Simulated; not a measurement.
# O3HgCrMn3ZnN, r2SCAN +U: a self-consistent calculation at fixed positions

Program: an electronic-structure code (development build), plane waves with its own PAW datasets. The cell is a stack of two films. It was generated, and needn't be a real material.

## Input

Lengths are in Å, energies in eV and positions fractional. Keys for the starting density, mixing and convergence are left out.

```yaml
crystal:
  lattice:
    - [3.8712, -0.024952, -0.019715]
    - [0.024952, -3.821009, -0.006663]
    - [-0.042493, 0.01436, 8.258756]
  atoms:
    - { symbol: O, position: [0.754889, 0.44499, 0.325945] }
    - { symbol: O, position: [0.254288, 0.985147, 0.328144] }
    - { symbol: O, position: [0.765876, 0.903617, 0.104669] }
    - { symbol: Hg, position: [0.25263, 0.423552, 0.115247] }
    - { symbol: Cr, position: [0.733381, 0.014136, 0.363611], spin: 3.0 }
    - { symbol: Mn, position: [0.809362, 0.612661, 0.634301], spin: -4.5 }
    - { symbol: Mn, position: [0.847245, 0.175983, 0.875382], spin: 4.5 }
    - { symbol: Mn, position: [0.383664, 0.614108, 0.881212], spin: -4.5 }
    - { symbol: Zn, position: [0.277358, 0.143488, 0.643176] }
    - { symbol: "N", position: [0.833209, 0.680406, 0.865005] }
kpoints:
  mp_grid: { grid: [5, 5, 2], shift: [0.0, 0.0, 0.5] }
magnetization:
  spin_polarized: true
scf:
  occupations: { method: fermi_dirac, width: 0.1452 }
hamiltonian:
  pseudopotentials: { kind: paw }
  xc: r2scan
  hubbard: { projectors: atomic, sites: [{ species: Cr, l: d, u_eff: 5.22 }] }
total_charge: 1
basis:
  ecutwfc: 500
```

## Result

- Free energy: -34342.5445 eV per cell, -3434.2544 eV per atom (its zero depends on the PAW datasets)
- Energy extrapolated to zero smearing: -34342.3860 eV per cell
- Valence electrons: 113
- k-points at the start of the run: 25
- Spin: collinear
- Total spin moment of the cell: about -1.7 μB

Electrons near each atom are the smooth valence density's integral over a sphere (radii in Å: O 0.95, Hg 1.40, Cr 1.40, Mn 1.40, Zn 1.40, N 1.02). The spheres may overlap, only waves up to 11 Å⁻¹ are summed, and the values aren't ionic charges. The spin moments are the program's own, from other spheres that don't overlap.

| Atom | Electrons | Spin moment, μB |
|---|---|---|
| O 1 | 5.68 | -0.34 |
| O 2 | 5.61 | -0.29 |
| O 3 | 5.45 | -0.45 |
| Hg 4 | 18.66 | -0.08 |
| Cr 5 | 14.27 | 2.19 |
| Mn 6 | 14.35 | -3.22 |
| Mn 7 | 14.95 | 2.87 |
| Mn 8 | 15.39 | -2.73 |
| Zn 9 | 11.25 | 0.03 |
| N 10 | 5.19 | 0.07 |

Eigenvalues of the Hubbard occupation matrices (spin up; spin down):

- Cr 5 3d: 0.59 0.76 0.86 0.94 0.97; 0.13 0.17 0.20 0.25 0.42

Long-wave Fourier components of the smooth valence density, as its integral over the cell times exp(-iG·r), in electrons:

| h k l | d, Å | Re | Im |
|---|---|---|---|
| 0 0 1 | 8.258 | 11.7 | 6.44 |
| 0 0 2 | 4.129 | -7.45 | 5.84 |
| 1 0 0 | 3.871 | 1.73 | 7.46 |
| 0 1 0 | 3.821 | -6.40 | -5.18 |
| 1 0 -1 | 3.519 | 2.12 | -14.2 |
| 1 0 1 | 3.491 | -4.54 | -8.64 |
| 0 1 -1 | 3.472 | -9.93 | 6.04 |
| 0 1 1 | 3.463 | -19.0 | -8.84 |
| 1 0 -2 | 2.838 | 18.6 | 1.53 |
| 1 0 2 | 2.810 | -19.8 | -5.42 |
| 0 1 -2 | 2.809 | -0.70 | -12.7 |
| 0 1 2 | 2.800 | -4.10 | 15.5 |
| 0 0 3 | 2.753 | 7.48 | 7.92 |
| 1 1 0 | 2.737 | -4.98 | 5.12 |

This state isn't known to be the ground state.
